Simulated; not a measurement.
# Ba2Ni2F8, a composed functional: a self-consistent calculation at fixed positions

Program: an electronic-structure code (development build), plane waves with its own PAW datasets. The cell is a slab in vacuum. It was generated, and needn't be a real material.

## Input

Lengths are in Å, energies in eV and positions fractional. Keys for the starting density, mixing and convergence are left out.

```yaml
crystal:
  lattice:
    - [5.711707, 0.0, 0.0]
    - [-0.182149, 4.078701, 0.0]
    - [0.0, 0.0, 17.736666]
  atoms:
    - { symbol: Ba, position: [0.221056, 0.26048, 0.085293] }
    - { symbol: Ba, position: [0.742729, 0.226621, 0.326755] }
    - { symbol: Ni, position: [0.288916, 0.727662, 0.278758], spin: 2.0 }
    - { symbol: Ni, position: [0.783013, 0.721504, 0.135237], spin: -2.0 }
    - { symbol: F, position: [0.470171, 0.723602, 0.375267] }
    - { symbol: F, position: [0.958615, 0.744527, 0.033661] }
    - { symbol: F, position: [0.980469, 0.629632, 0.328866] }
    - { symbol: F, position: [0.514805, 0.784763, 0.069334] }
    - { symbol: F, position: [0.110492, 0.661488, 0.180883] }
    - { symbol: F, position: [0.566565, 0.742581, 0.226131] }
    - { symbol: F, position: [0.31263, 0.276696, 0.270065] }
    - { symbol: F, position: [0.764142, 0.259728, 0.13822] }
kpoints:
  mp_grid: { grid: [3, 5, 1], shift: [0.0, 0.0, 0.0] }
magnetization:
  spin_polarized: true
scf:
  occupations: { method: fermi_dirac, width: 0.0706 }
hamiltonian:
  pseudopotentials: { kind: paw }
  xc: { exchange: pbe, correlation: lyp }
basis:
  ecutwfc: 420
```

## Result

- Free energy: -30054.1239 eV per cell, -2504.5103 eV per atom (its zero depends on the PAW datasets)
- Energy extrapolated to zero smearing: -30054.1238 eV per cell
- Valence electrons: 112
- k-points at the start of the run: 8
- Spin: collinear
- Total spin moment of the cell: about 0.0 μB

Electrons near each atom are the smooth valence density's integral over a sphere (radii in Å: Ba 1.40, Ni 1.38, F 0.96). The spheres may overlap, only waves up to 11 Å⁻¹ are summed, and the values aren't ionic charges. The spin moments are the program's own, from other spheres that don't overlap.

| Atom | Electrons | Spin moment, μB |
|---|---|---|
| Ba 1 | 7.35 | 0.00 |
| Ba 2 | 7.49 | 0.00 |
| Ni 3 | 17.99 | 1.56 |
| Ni 4 | 17.65 | -1.57 |
| F 5 | 6.68 | 0.06 |
| F 6 | 6.67 | -0.06 |
| F 7 | 6.79 | 0.03 |
| F 8 | 6.70 | -0.07 |
| F 9 | 6.74 | 0.01 |
| F 10 | 6.76 | 0.01 |
| F 11 | 6.74 | 0.09 |
| F 12 | 6.72 | -0.08 |

Long-wave Fourier components of the smooth valence density, as its integral over the cell times exp(-iG·r), in electrons:

| h k l | d, Å | Re | Im |
|---|---|---|---|
| 0 0 1 | 17.737 | 24.9 | -85.1 |
| 0 0 2 | 8.868 | -30.8 | -19.2 |
| 0 0 3 | 5.912 | 7.71 | -5.50 |
| 1 0 0 | 5.706 | -2.80 | 1.11 |
| 1 0 1 | 5.432 | 5.16 | 15.6 |
| 1 0 -1 | 5.432 | 10.6 | 6.10 |
| 1 0 2 | 4.799 | 23.9 | 4.51 |
| 1 0 -2 | 4.799 | -10.7 | 19.8 |
| 0 0 4 | 4.434 | -10.6 | -24.6 |
| 1 0 3 | 4.106 | 19.4 | -22.3 |
| 1 0 -3 | 4.106 | -25.7 | -12.6 |
| 0 1 0 | 4.079 | -13.5 | 41.4 |
| 0 1 1 | 3.975 | 30.8 | 22.0 |
| 0 1 -1 | 3.975 | -30.4 | -2.03 |

This state isn't known to be the ground state.
